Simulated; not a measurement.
# Bi2Zn2, r2SCAN: a self-consistent calculation at fixed positions

Program: an electronic-structure code (development build), plane waves with its own PAW datasets. The cell is a crystal's, with a point defect. It was generated, and needn't be a real material.

## Input

Lengths are in Å, energies in eV and positions fractional. Keys for the starting density, mixing and convergence are left out.

```yaml
crystal:
  lattice:
    - [2.084033, 3.847338, -0.057276]
    - [-2.45767, 4.063058, -0.00186]
    - [-0.089336, -0.055041, 7.472264]
  atoms:
    - { symbol: Bi, position: [0.289942, 0.391065, 0.292556] }
    - { symbol: Zn, position: [0.68172, 0.708735, 0.88283] }
    - { symbol: Bi, position: [0.336355, 0.386785, 0.981209] }
    - { symbol: Zn, position: [0.682308, 0.645829, 0.418629] }
kpoints:
  mp_grid: { grid: [5, 5, 3], shift: [0.0, 0.5, 0.5] }
magnetization:
  spin_polarized: false
scf:
  occupations: { method: cold, width: 0.0969 }
  lower_state_search: "off"
hamiltonian:
  pseudopotentials: { kind: paw }
  xc: r2scan
basis:
  ecutwfc: 500
```

## Result

- Free energy: -31469.1438 eV per cell, -7867.2860 eV per atom (its zero depends on the PAW datasets)
- Energy extrapolated to zero smearing: -31469.1446 eV per cell
- Valence electrons: 54
- k-points at the start of the run: 38
- Spin: not polarised

Electrons near each atom are the smooth valence density's integral over a sphere (radii in Å: Bi 1.40, Zn 1.40). The spheres may overlap, only waves up to 11 Å⁻¹ are summed, and the values aren't ionic charges.

| Atom | Electrons |
|---|---|
| Bi 1 | 13.26 |
| Zn 2 | 11.12 |
| Bi 3 | 13.25 |
| Zn 4 | 11.11 |

Long-wave Fourier components of the smooth valence density, as its integral over the cell times exp(-iG·r), in electrons:

| h k l | d, Å | Re | Im |
|---|---|---|---|
| 0 0 1 | 7.470 | 8.20 | -9.21 |
| 0 1 0 | 4.096 | -24.2 | 3.72 |
| 1 1 0 | 3.942 | -17.7 | 4.62 |
| 1 0 0 | 3.773 | -15.2 | -0.74 |
| 0 0 2 | 3.735 | 6.90 | 24.7 |
| 0 1 1 | 3.613 | -9.46 | 3.08 |
| 0 1 -1 | 3.570 | 5.32 | -11.5 |
| 1 1 -1 | 3.510 | -8.92 | 8.53 |
| 1 1 1 | 3.462 | 4.85 | 10.3 |
| 1 0 -1 | 3.408 | 5.38 | -7.30 |
| 1 0 1 | 3.329 | -12.2 | -5.35 |
| 0 1 2 | 2.780 | -13.1 | -6.98 |
| 0 1 -2 | 2.740 | 6.52 | 13.7 |
| 1 1 -2 | 2.734 | -7.34 | 8.28 |

This state isn't known to be the ground state.
